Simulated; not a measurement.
# Au8, r2SCAN with spin-orbit coupling: a self-consistent calculation at fixed positions

Program: an electronic-structure code (development build), plane waves with its own PAW datasets. The cell is strained, with displaced atoms. It was generated, and needn't be a real material.

## Input

Lengths are in Å, energies in eV and positions fractional. Keys for the starting density, mixing and convergence are left out.

```yaml
crystal:
  lattice:
    - [0.050236, 4.173473, 4.000621]
    - [6.130521, -2.08295, 0.071567]
    - [4.108452, 4.230214, -0.006506]
  atoms:
    - { symbol: Au, position: [0.018132, 0.98997, 0.040461] }
    - { symbol: Au, position: [0.957067, 0.000474, 0.548548] }
    - { symbol: Au, position: [0.578182, 0.477879, 0.186577] }
    - { symbol: Au, position: [0.440663, 0.518626, 0.791009] }
    - { symbol: Au, position: [0.481007, 0.977979, 0.998031] }
    - { symbol: Au, position: [0.504793, 0.996935, 0.522909] }
    - { symbol: Au, position: [0.016854, 0.518726, 0.214983] }
    - { symbol: Au, position: [0.985432, 0.459769, 0.786683] }
kpoints:
  mp_grid: { grid: [5, 4, 5], shift: [0.0, 0.5, 0.0] }
magnetization:
  noncollinear: true
  spin_orbit: true
scf:
  occupations: { method: cold, width: 0.0676 }
hamiltonian:
  pseudopotentials: { kind: paw_fr }
  xc: r2scan
basis:
  ecutwfc: 500
```

## Result

- Free energy: -105105.2985 eV per cell, -13138.1623 eV per atom (its zero depends on the PAW datasets)
- Energy extrapolated to zero smearing: -105105.2992 eV per cell
- Valence electrons: 152
- k-points at the start of the run: 50
- Spin: spinor wavefunctions, with every site's spin moment under 0.01 μB

Electrons near each atom are the smooth valence density's integral over a sphere (radii in Å: Au 1.40). The spheres may overlap, only waves up to 11 Å⁻¹ are summed, and the values aren't ionic charges.

| Atom | Electrons |
|---|---|
| Au 1 | 17.92 |
| Au 2 | 17.95 |
| Au 3 | 18.09 |
| Au 4 | 18.09 |
| Au 5 | 17.97 |
| Au 6 | 18.05 |
| Au 7 | 18.12 |
| Au 8 | 18.04 |

Long-wave Fourier components of the smooth valence density, as its integral over the cell times exp(-iG·r), in electrons:

| h k l | d, Å | Re | Im |
|---|---|---|---|
| 1 0 1 | 5.039 | 6.11 | -9.95 |
| 0 1 1 | 4.938 | -14.6 | 4.88 |
| 0 1 0 | 4.796 | 0.69 | 0.97 |
| 1 -1 0 | 4.680 | -5.35 | 2.95 |
| 1 0 0 | 4.040 | 2.05 | 2.26 |
| 0 0 1 | 3.813 | 15.5 | 3.47 |
| 1 1 1 | 3.761 | 1.98 | -9.35 |
| 1 -1 1 | 3.244 | -14.8 | -6.55 |
| 0 2 1 | 3.159 | 10.0 | 7.78 |
| 1 1 2 | 2.947 | -0.29 | -10.7 |
| 1 -2 0 | 2.924 | 3.64 | 1.29 |
| 2 -1 1 | 2.784 | 7.78 | -4.99 |
| 2 0 1 | 2.747 | -11.5 | -2.13 |
| 1 -1 -1 | 2.733 | 15.2 | -5.83 |

This state isn't known to be the ground state.
